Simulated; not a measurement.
# Si2Re2Tb, PBE: a self-consistent calculation at fixed positions

Program: an electronic-structure code (development build), plane waves with its own PAW datasets. The cell is a known structure type with other elements put in, then strained and with its atoms displaced. It was generated, and needn't be a real material.

## Input

Lengths are in Å, energies in eV and positions fractional. Keys for the starting density, mixing and convergence are left out.

```yaml
crystal:
  lattice:
    - [-0.004641, 4.169852, -6.7e-05]
    - [4.171217, -0.004641, 0.003112]
    - [2.079631, 2.082685, -4.897076]
  atoms:
    - { symbol: Si, position: [0.409501, 0.401808, 0.23259] }
    - { symbol: Si, position: [0.63833, 0.734273, 0.699935] }
    - { symbol: Re, position: [0.80818, 0.25844, 0.472303] }
    - { symbol: Re, position: [0.236377, 0.754197, 0.479578] }
    - { symbol: Tb, position: [0.999755, 0.946771, 0.993513] }
kpoints:
  mp_grid: { grid: [5, 5, 4], shift: [0.5, 0.5, 0.5] }
magnetization:
  spin_polarized: false
scf:
  occupations: { method: fermi_dirac }
  lower_state_search: "off"
hamiltonian:
  pseudopotentials: { kind: paw }
  xc: pbe
basis:
  ecutwfc: 420
```

## Result

- Free energy: -32946.5954 eV per cell, -6589.3191 eV per atom (its zero depends on the PAW datasets)
- Energy extrapolated to zero smearing: -32946.1780 eV per cell
- Valence electrons: 57
- k-points at the start of the run: 50
- Spin: not polarised

Electrons near each atom are the smooth valence density's integral over a sphere (radii in Å: Si 1.40, Re 1.40, Tb 1.40). The spheres may overlap, only waves up to 11 Å⁻¹ are summed, and the values aren't ionic charges.

| Atom | Electrons |
|---|---|
| Si 1 | 4.11 |
| Si 2 | 4.55 |
| Re 3 | 14.17 |
| Re 4 | 13.99 |
| Tb 5 | 16.94 |

Long-wave Fourier components of the smooth valence density, as its integral over the cell times exp(-iG·r), in electrons:

| h k l | d, Å | Re | Im |
|---|---|---|---|
| 0 0 1 | 4.899 | -8.63 | -3.05 |
| 0 1 0 | 3.840 | 11.0 | 5.33 |
| 1 0 1 | 3.837 | 7.37 | 0.39 |
| 1 0 0 | 3.837 | 15.5 | -0.17 |
| 0 1 1 | 3.836 | 9.55 | 5.71 |
| 1 -1 0 | 2.952 | -3.02 | -1.54 |
| 1 1 1 | 2.946 | -3.23 | 3.86 |
| 0 1 -1 | 2.573 | 11.1 | 2.09 |
| 1 0 2 | 2.571 | 13.8 | 1.59 |
| 1 0 -1 | 2.571 | 7.85 | 0.20 |
| 0 1 2 | 2.570 | 10.7 | 4.14 |
| 1 -1 1 | 2.530 | 22.2 | -2.54 |
| 1 -1 -1 | 2.527 | 22.1 | -6.92 |
| 1 1 0 | 2.526 | 21.9 | 1.19 |

This state isn't known to be the ground state.
